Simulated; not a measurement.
# NiMn, PBE: a self-consistent calculation at fixed positions

Program: an electronic-structure code (development build), plane waves with its own PAW datasets. The cell is a known structure type with other elements put in, at an estimated volume, with no exact symmetry. It was generated, and needn't be a real material.

## Input

Lengths are in Å, energies in eV and positions fractional. Keys for the starting density, mixing and convergence are left out.

```yaml
crystal:
  lattice:
    - [2.45983357, 0.02458114, -0.01295067]
    - [0.02986007, 2.47697517, 0.03508237]
    - [-0.01666633, 0.05014555, 3.67494693]
  atoms:
    - { symbol: Ni, position: [0.001990097, 0.001613059, 0.023868845], spin: 1.98, spin_axis: [0.0, 0.0, 1.0] }
    - { symbol: Mn, position: [0.498238782, 0.50768626, 0.493645105], spin: 4.46, spin_axis: [0.56909, 0.0, -0.82228] }
kpoints:
  mp_grid: { grid: [7, 7, 5], shift: [0.5, 0.0, 0.5] }
magnetization:
  noncollinear: true
  spin_orbit: false
scf:
  occupations: { method: fermi_dirac }
hamiltonian:
  pseudopotentials: { kind: paw }
  xc: pbe
basis:
  ecutwfc: 420
```

## Result

The moments were held by a constraint that the input above leaves out: spin_locking {"lock_directions": true}.

- Free energy: -9738.4162 eV per cell, -4869.2081 eV per atom (its zero depends on the PAW datasets)
- Energy extrapolated to zero smearing: -9738.3639 eV per cell
- Valence electrons: 33
- k-points at the start of the run: 123
- Spin: spinor wavefunctions
- Total spin moment of the cell: about (0.9, 0.0, -1.3) μB

Electrons near each atom are the smooth valence density's integral over a sphere (radii in Å: Ni 1.38, Mn 1.40). The spheres may overlap, only waves up to 11 Å⁻¹ are summed, and the values aren't ionic charges. The spin moments are the program's own, under a smooth weight round each atom that overlaps its neighbours', so an atom can show some of a neighbour's spin and they needn't add up to the total.

| Atom | Electrons | Spin moment (x, y, z), μB |
|---|---|---|
| Ni 1 | 18.06 | 0.03, 0.00, -0.04 |
| Mn 2 | 14.98 | 0.86, 0.00, -1.24 |

Long-wave Fourier components of the smooth valence density, as the integral over the cell of the density times exp(-iG·r), in electrons:

| h k l | d, Å | Re | Im |
|---|---|---|---|
| 0 0 1 | 3.674 | 3.03 | -2.69 |
| 0 1 0 | 2.476 | 3.17 | 0.32 |
| 1 0 0 | 2.459 | 3.15 | -0.25 |
| 0 1 1 | 2.080 | 18.4 | -1.78 |
| 1 0 -1 | 2.053 | 18.2 | 1.24 |
| 1 0 1 | 2.034 | 18.0 | -1.32 |
| 0 1 -1 | 2.027 | 17.9 | 0.81 |
| 0 0 2 | 1.837 | 16.0 | -2.32 |
| 1 1 0 | 1.764 | 15.7 | -0.45 |
| 1 -1 0 | 1.726 | 15.3 | 0.35 |
| 1 1 1 | 1.598 | 2.59 | -1.45 |
| 1 1 -1 | 1.583 | 2.65 | 1.48 |
| 1 -1 -1 | 1.578 | 2.61 | 1.10 |
| 1 -1 1 | 1.546 | 2.60 | -1.75 |
